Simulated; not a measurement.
# RhSe, a composed functional: a self-consistent calculation at fixed positions

Program: an electronic-structure code (development build), plane waves with its own PAW datasets. The cell is a known structure type with other elements put in, at an estimated volume. It was generated, and needn't be a real material.

## Input

Lengths are in Å, energies in eV and positions fractional. Keys for the starting density, mixing and convergence are left out.

```yaml
crystal:
  lattice:
    - [0.0, 2.93323, 2.93323]
    - [2.93323, 0.0, 2.93323]
    - [2.93323, 2.93323, 0.0]
  atoms:
    - { symbol: Rh, position: [0.0, 0.0, 0.0], spin: 1.0 }
    - { symbol: Se, position: [0.25, 0.25, 0.25] }
kpoints:
  mp_grid: { grid: [5, 5, 5], shift: [0, 0, 0] }
magnetization:
  spin_polarized: true
scf:
  occupations: { method: fermi_dirac }
hamiltonian:
  pseudopotentials: { kind: paw }
  xc:
    exchange: pbe
    correlation: pbe
    exx: { coeff: 0.236, omega: 0.285 }
basis:
  ecutwfc: 420
```

## Result

- Free energy: -11874.8711 eV per cell, -5937.4355 eV per atom (its zero depends on the PAW datasets)
- Energy extrapolated to zero smearing: -11874.8419 eV per cell
- Valence electrons: 33
- k-points at the start of the run: 10
- Spin: collinear, with every site's spin moment under 0.01 μB

Electrons near each atom are the smooth valence density's integral over a sphere (radii in Å: Rh 1.40, Se 1.40). The spheres may overlap, only waves up to 11 Å⁻¹ are summed, and the values aren't ionic charges.

| Atom | Electrons |
|---|---|
| Rh 1 | 16.13 |
| Se 2 | 14.99 |

Long-wave Fourier components of the smooth valence density, as its integral over the cell times exp(-iG·r), in electrons:

| h k l | d, Å | Re | Im |
|---|---|---|---|
| 0 0 1 | 3.387 | 11.7 | -11.6 |
| 0 1 0 | 3.387 | 11.7 | -11.6 |
| 1 0 0 | 3.387 | 11.7 | -11.6 |
| 1 1 1 | 3.387 | 11.7 | 11.6 |
| 0 1 1 | 2.933 | -0.14 | 0.00 |
| 1 0 1 | 2.933 | -0.14 | 0.00 |
| 1 1 0 | 2.933 | -0.14 | 0.00 |
| 0 1 -1 | 2.074 | 15.1 | 0.00 |
| 1 0 -1 | 2.074 | 15.1 | 0.00 |
| 1 1 2 | 2.074 | 15.1 | 0.00 |
| 1 2 1 | 2.074 | 15.1 | 0.00 |
| 1 -1 0 | 2.074 | 15.1 | 0.00 |
| 2 1 1 | 2.074 | 15.1 | 0.00 |
| 0 1 2 | 1.769 | 5.41 | 6.78 |

This state isn't known to be the ground state.
